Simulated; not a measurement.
# RhEuO2, a composed functional: a self-consistent calculation at fixed positions

Program: an electronic-structure code (development build), plane waves with its own PAW datasets. The cell is a known structure type with other elements put in, then strained and with its atoms displaced. It was generated, and needn't be a real material.

## Input

Lengths are in Å, energies in eV and positions fractional. Keys for the starting density, mixing and convergence are left out.

```yaml
crystal:
  lattice:
    - [1.815834, 3.093759, -0.039828]
    - [-1.792123, 3.08007, -0.004025]
    - [-0.064026, -2.097629, 5.651629]
  atoms:
    - { symbol: Rh, position: [0.99503, 0.998314, 0.002419], spin: 1.0 }
    - { symbol: Eu, position: [0.484898, 0.516568, 0.504761], spin: -7.0 }
    - { symbol: O, position: [0.11616, 0.108226, 0.314918], spin: 0.0 }
    - { symbol: O, position: [0.875757, 0.88935, 0.670254], spin: 0.0 }
kpoints:
  mp_grid: { grid: [4, 4, 2], shift: [0, 0, 0] }
magnetization:
  spin_polarized: true
scf:
  occupations: { method: fermi_dirac, width: 0.1342 }
hamiltonian:
  pseudopotentials: { kind: paw }
  xc:
    exchange: pbe
    correlation: pbe
    exx: { coeff: 0.155, omega: 0.237 }
basis:
  ecutwfc: 420
```

## Result

The hybrid ran on the mesh above. Its free energy and density were then corrected to a 6×6×3 mesh, by adding the change that a PBE run showed between the two meshes.

- Free energy: -16307.6468 eV per cell, -4076.9117 eV per atom (its zero depends on the PAW datasets)
- Valence electrons: 46
- k-points at the start of the run: 20
- Spin: collinear
- Total spin moment of the cell: about -4.1 μB

Electrons near each atom are the smooth valence density's integral over a sphere (radii in Å: Rh 1.40, Eu 1.40, O 0.95). The spheres may overlap, only waves up to 11 Å⁻¹ are summed, and the values aren't ionic charges. The spin moments are the program's own, from other spheres that don't overlap.

| Atom | Electrons | Spin moment, μB |
|---|---|---|
| Rh 1 | 16.69 | 1.05 |
| Eu 2 | 14.98 | -6.09 |
| O 3 | 5.87 | 0.26 |
| O 4 | 5.84 | 0.21 |

Long-wave Fourier components of the smooth valence density, as its integral over the cell times exp(-iG·r), in electrons:

| h k l | d, Å | Re | Im |
|---|---|---|---|
| 0 0 1 | 5.636 | -4.13 | -0.02 |
| 1 0 0 | 3.059 | 7.54 | -0.42 |
| 0 1 0 | 3.059 | 7.97 | 1.21 |
| 1 1 -1 | 3.044 | 8.44 | 0.29 |
| 1 0 -1 | 2.954 | 22.5 | 1.60 |
| 0 1 -1 | 2.905 | 21.7 | -0.53 |
| 1 1 0 | 2.886 | 20.6 | 0.40 |
| 0 0 2 | 2.818 | 14.2 | -1.37 |
| 0 1 1 | 2.514 | 9.82 | -1.52 |
| 1 1 -2 | 2.510 | 10.2 | 1.47 |
| 1 0 1 | 2.484 | 9.53 | 0.13 |
| 1 0 -2 | 2.323 | -6.34 | -0.13 |
| 0 1 -2 | 2.276 | -6.16 | 1.25 |
| 1 1 1 | 2.264 | -5.90 | -0.06 |

This state isn't known to be the ground state.
